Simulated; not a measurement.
# YPbPd2, PBE: a self-consistent calculation at fixed positions

Program: an electronic-structure code (development build), plane waves with its own PAW datasets. The cell is a known structure type with other elements put in, at an estimated volume. It was generated, and needn't be a real material.

## Input

Lengths are in Å, energies in eV and positions fractional. Keys for the starting density, mixing and convergence are left out.

```yaml
crystal:
  lattice:
    - [0.0, 3.48972689, 3.48972689]
    - [3.48972689, 0.0, 3.48972689]
    - [3.48972689, 3.48972689, 0.0]
  atoms:
    - { symbol: "Y", position: [0.0, 0.0, 0.0] }
    - { symbol: Pb, position: [0.5, 0.5, 0.5] }
    - { symbol: Pd, position: [0.25, 0.25, 0.25], spin: 1, spin_axis: [-0.1091, 0.94576, -0.306] }
    - { symbol: Pd, position: [0.75, 0.75, 0.75], spin: 1, spin_axis: [0.5582, -0.17608, -0.81081] }
kpoints:
  mp_grid: { grid: [5, 5, 5], shift: [0.0, 0.0, 0.0] }
magnetization:
  noncollinear: true
  spin_orbit: false
scf:
  occupations: { method: fermi_dirac }
hamiltonian:
  pseudopotentials: { kind: paw }
  xc: pbe
basis:
  ecutwfc: 420
```

## Result

- Free energy: -29703.5614 eV per cell, -7425.8904 eV per atom (its zero depends on the PAW datasets)
- Energy extrapolated to zero smearing: -29703.5339 eV per cell
- Valence electrons: 61
- k-points at the start of the run: 10
- Spin: spinor wavefunctions, with every site's spin moment under 0.01 μB

Electrons near each atom are the smooth valence density's integral over a sphere (radii in Å: Y 1.40, Pb 1.40, Pd 1.40). The spheres may overlap, only waves up to 11 Å⁻¹ are summed, and the values aren't ionic charges.

| Atom | Electrons |
|---|---|
| Y 1 | 8.85 |
| Pb 2 | 12.08 |
| Pd 3 | 17.24 |
| Pd 4 | 17.24 |

Long-wave Fourier components of the smooth valence density, as its integral over the cell times exp(-iG·r), in electrons:

| h k l | d, Å | Re | Im |
|---|---|---|---|
| 0 0 1 | 4.030 | -2.70 | 0.00 |
| 0 1 0 | 4.030 | -2.70 | 0.00 |
| 1 0 0 | 4.030 | -2.70 | 0.00 |
| 1 1 1 | 4.030 | -2.70 | 0.00 |
| 0 1 1 | 3.490 | -11.3 | 0.00 |
| 1 0 1 | 3.490 | -11.3 | 0.00 |
| 1 1 0 | 3.490 | -11.3 | 0.00 |
| 0 1 -1 | 2.468 | 29.4 | 0.00 |
| 1 0 -1 | 2.468 | 29.4 | 0.00 |
| 1 1 2 | 2.468 | 29.4 | 0.00 |
| 1 2 1 | 2.468 | 29.4 | 0.00 |
| 1 -1 0 | 2.468 | 29.4 | 0.00 |
| 2 1 1 | 2.468 | 29.4 | 0.00 |
| 0 1 2 | 2.104 | -1.51 | 0.00 |

This state isn't known to be the ground state.
